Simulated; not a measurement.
# Y2, PBE: a self-consistent calculation at fixed positions

Program: an electronic-structure code (development build), plane waves with its own PAW datasets. The cell is a known structure type with other elements put in, then strained and with its atoms displaced. It was generated, and needn't be a real material.

## Input

Lengths are in Å, energies in eV and positions fractional. Keys for the starting density, mixing and convergence are left out.

```yaml
crystal:
  lattice:
    - [3.612455, 0.018804, 0.073444]
    - [-1.789943, 3.012957, -0.016864]
    - [0.115921, 0.036192, 5.739369]
  atoms:
    - { symbol: "Y", position: [0.287777, 0.669839, 0.244577] }
    - { symbol: "Y", position: [0.614246, 0.27758, 0.761497] }
kpoints:
  mp_grid: { grid: [6, 6, 3], shift: [0.5, 0.0, 0.5] }
magnetization:
  spin_polarized: false
scf:
  occupations: { method: fermi_dirac, width: 0.084 }
  lower_state_search: "off"
hamiltonian:
  pseudopotentials: { kind: paw }
  xc: pbe
basis:
  ecutwfc: 420
```

## Result

- Free energy: -7697.2871 eV per cell, -3848.6436 eV per atom (its zero depends on the PAW datasets)
- Energy extrapolated to zero smearing: -7697.2433 eV per cell
- Valence electrons: 22
- k-points at the start of the run: 54
- Spin: not polarised

Electrons near each atom are the smooth valence density's integral over a sphere (radii in Å: Y 1.40). The spheres may overlap, only waves up to 11 Å⁻¹ are summed, and the values aren't ionic charges.

| Atom | Electrons |
|---|---|
| Y 1 | 8.89 |
| Y 2 | 8.89 |

Long-wave Fourier components of the smooth valence density, as its integral over the cell times exp(-iG·r), in electrons:

| h k l | d, Å | Re | Im |
|---|---|---|---|
| 0 0 1 | 5.736 | 0.94 | -0.02 |
| 1 0 0 | 3.113 | -5.33 | -1.70 |
| 1 -1 0 | 3.086 | -6.70 | -0.96 |
| 0 1 0 | 3.022 | -3.45 | -0.57 |
| 0 0 2 | 2.868 | -9.74 | 0.37 |
| 1 0 1 | 2.785 | -8.02 | -2.38 |
| 1 -1 1 | 2.750 | 6.84 | 0.85 |
| 1 0 -1 | 2.690 | 7.13 | 2.42 |
| 0 1 1 | 2.688 | 8.31 | 1.22 |
| 1 -1 -1 | 2.686 | -7.24 | -1.18 |
| 0 1 -1 | 2.660 | -8.48 | -1.58 |
| 1 0 2 | 2.154 | 2.83 | 0.78 |
| 1 -1 2 | 2.131 | 4.67 | 0.49 |
| 0 1 2 | 2.093 | 2.71 | 0.35 |

This state isn't known to be the ground state.
